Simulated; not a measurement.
# Gd2Zn5Ge3, PBE: a self-consistent calculation at fixed positions

Program: an electronic-structure code (development build), plane waves with its own PAW datasets. The cell is a crystal's, with a point defect. It was generated, and needn't be a real material.

## Input

Lengths are in Å, energies in eV and positions fractional. Keys for the starting density, mixing and convergence are left out.

```yaml
crystal:
  lattice:
    - [4.022824, 6.762489, -0.051437]
    - [-3.770601, 6.616868, -0.051008]
    - [-0.000227, -0.031384, 4.131058]
  atoms:
    - { symbol: Gd, position: [0.334912, 0.32715, 0.005307] }
    - { symbol: Gd, position: [0.668076, 0.665032, 0.977931] }
    - { symbol: Zn, position: [0.307814, 0.985021, 0.477778] }
    - { symbol: Zn, position: [0.978719, 0.7217, 0.493997] }
    - { symbol: Ge, position: [0.37703, 0.621551, 0.466789] }
    - { symbol: Ge, position: [0.612983, 0.008304, 0.490235] }
    - { symbol: Ge, position: [0.995698, 0.377999, 0.51866] }
    - { symbol: Zn, position: [0.190506, 0.805123, 0.003043] }
    - { symbol: Zn, position: [0.80343, 0.008938, 0.013067] }
    - { symbol: Zn, position: [0.00188, 0.200352, 0.001219] }
kpoints:
  mp_grid: { grid: [3, 3, 4], shift: [0.5, 0.0, 0.0] }
magnetization:
  spin_polarized: false
scf:
  occupations: { method: fermi_dirac }
  lower_state_search: "off"
hamiltonian:
  pseudopotentials: { kind: paw }
  xc: pbe
basis:
  ecutwfc: 420
```

## Result

- Free energy: -48133.6218 eV per cell, -4813.3622 eV per atom (its zero depends on the PAW datasets)
- Energy extrapolated to zero smearing: -48132.7385 eV per cell
- Valence electrons: 138
- k-points at the start of the run: 19
- Spin: not polarised

Electrons near each atom are the smooth valence density's integral over a sphere (radii in Å: Gd 1.40, Zn 1.40, Ge 1.40). The spheres may overlap, only waves up to 11 Å⁻¹ are summed, and the values aren't ionic charges.

| Atom | Electrons |
|---|---|
| Gd 1 | 15.81 |
| Gd 2 | 15.79 |
| Zn 3 | 11.27 |
| Zn 4 | 11.22 |
| Ge 5 | 13.02 |
| Ge 6 | 13.09 |
| Ge 7 | 13.07 |
| Zn 8 | 11.37 |
| Zn 9 | 11.32 |
| Zn 10 | 11.40 |

Long-wave Fourier components of the smooth valence density, as its integral over the cell times exp(-iG·r), in electrons:

| h k l | d, Å | Re | Im |
|---|---|---|---|
| 1 0 0 | 6.843 | 3.81 | -8.91 |
| 1 1 0 | 6.686 | -9.37 | -0.59 |
| 0 1 0 | 6.623 | 6.11 | 9.99 |
| 0 0 1 | 4.131 | 2.20 | -3.13 |
| 2 1 0 | 3.933 | -1.32 | -24.1 |
| 1 -1 0 | 3.895 | 2.58 | 18.2 |
| 1 2 0 | 3.807 | -1.00 | 25.6 |
| 1 0 -1 | 3.548 | 6.34 | 4.79 |
| 1 1 -1 | 3.538 | 10.2 | 3.25 |
| 1 0 1 | 3.525 | -0.71 | 9.65 |
| 0 1 -1 | 3.517 | -0.42 | -7.41 |
| 0 1 1 | 3.493 | 1.76 | -12.7 |
| 1 1 1 | 3.490 | 15.8 | -3.24 |
| 2 0 0 | 3.422 | -2.09 | 8.54 |

This state isn't known to be the ground state.
